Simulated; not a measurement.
# As2B2O8, PBE: a self-consistent calculation at fixed positions

Program: an electronic-structure code (development build), plane waves with its own PAW datasets. The cell is strained, with displaced atoms. It was generated, and needn't be a real material.

## Input

Lengths are in Å, energies in eV and positions fractional. Keys for the starting density, mixing and convergence are left out.

```yaml
crystal:
  lattice:
    - [-2.26211, 2.266547, 3.45397]
    - [4.525182, -0.001565, 0.001657]
    - [2.25898, 6.780657, -3.443571]
  atoms:
    - { symbol: As, position: [0.009588, 0.010012, 0.000278] }
    - { symbol: As, position: [0.496537, 0.994086, 0.498265] }
    - { symbol: B, position: [0.131659, 0.252638, 0.629241] }
    - { symbol: B, position: [0.637991, 0.254478, 0.121295] }
    - { symbol: O, position: [0.33984, 0.303044, 0.054916] }
    - { symbol: O, position: [0.840777, 0.302596, 0.558718] }
    - { symbol: O, position: [0.212769, 0.120582, 0.489734] }
    - { symbol: O, position: [0.712076, 0.10671, 0.997591] }
    - { symbol: O, position: [0.095334, 0.98523, 0.801768] }
    - { symbol: O, position: [0.579326, 0.982647, 0.303417] }
    - { symbol: O, position: [0.367564, 0.603412, 0.646157] }
    - { symbol: O, position: [0.865771, 0.603021, 0.152892] }
kpoints:
  mp_grid: { grid: [5, 5, 3], shift: [0.5, 0.5, 0.5] }
magnetization:
  spin_polarized: false
scf:
  occupations: { method: fermi_dirac }
  lower_state_search: "off"
hamiltonian:
  pseudopotentials: { kind: paw }
  xc: pbe
basis:
  ecutwfc: 420
```

## Result

- Free energy: -14562.9080 eV per cell, -1213.5757 eV per atom (its zero depends on the PAW datasets)
- Energy extrapolated to zero smearing: -14562.9080 eV per cell
- Valence electrons: 84
- k-points at the start of the run: 38
- Spin: not polarised

Electrons near each atom are the smooth valence density's integral over a sphere (radii in Å: As 1.40, B 1.15, O 0.95). The spheres may overlap, only waves up to 11 Å⁻¹ are summed, and the values aren't ionic charges.

| Atom | Electrons |
|---|---|
| As 1 | 17.03 |
| As 2 | 17.04 |
| B 3 | 4.45 |
| B 4 | 4.38 |
| O 5 | 5.92 |
| O 6 | 5.84 |
| O 7 | 5.88 |
| O 8 | 5.96 |
| O 9 | 5.89 |
| O 10 | 5.94 |
| O 11 | 5.96 |
| O 12 | 5.87 |

Long-wave Fourier components of the smooth valence density, as its integral over the cell times exp(-iG·r), in electrons:

| h k l | d, Å | Re | Im |
|---|---|---|---|
| 0 0 1 | 7.560 | -0.16 | -0.37 |
| 1 0 0 | 4.106 | -0.28 | -1.32 |
| 1 -1 0 | 3.885 | 0.02 | 0.27 |
| 0 1 1 | 3.885 | 0.48 | -1.20 |
| 1 0 1 | 3.788 | 29.1 | 11.6 |
| 0 1 0 | 3.786 | 28.1 | -12.3 |
| 1 -1 -1 | 3.784 | 28.3 | -11.9 |
| 0 0 2 | 3.780 | 28.5 | -11.9 |
| 1 0 -1 | 3.452 | 10.4 | -0.29 |
| 1 -1 1 | 3.200 | 17.6 | 0.31 |
| 0 1 2 | 3.198 | 17.0 | 0.10 |
| 0 1 -1 | 3.039 | 0.18 | -0.70 |
| 1 -1 -2 | 3.036 | -0.17 | 0.98 |
| 1 0 2 | 2.948 | 0.49 | -1.14 |

This state isn't known to be the ground state.
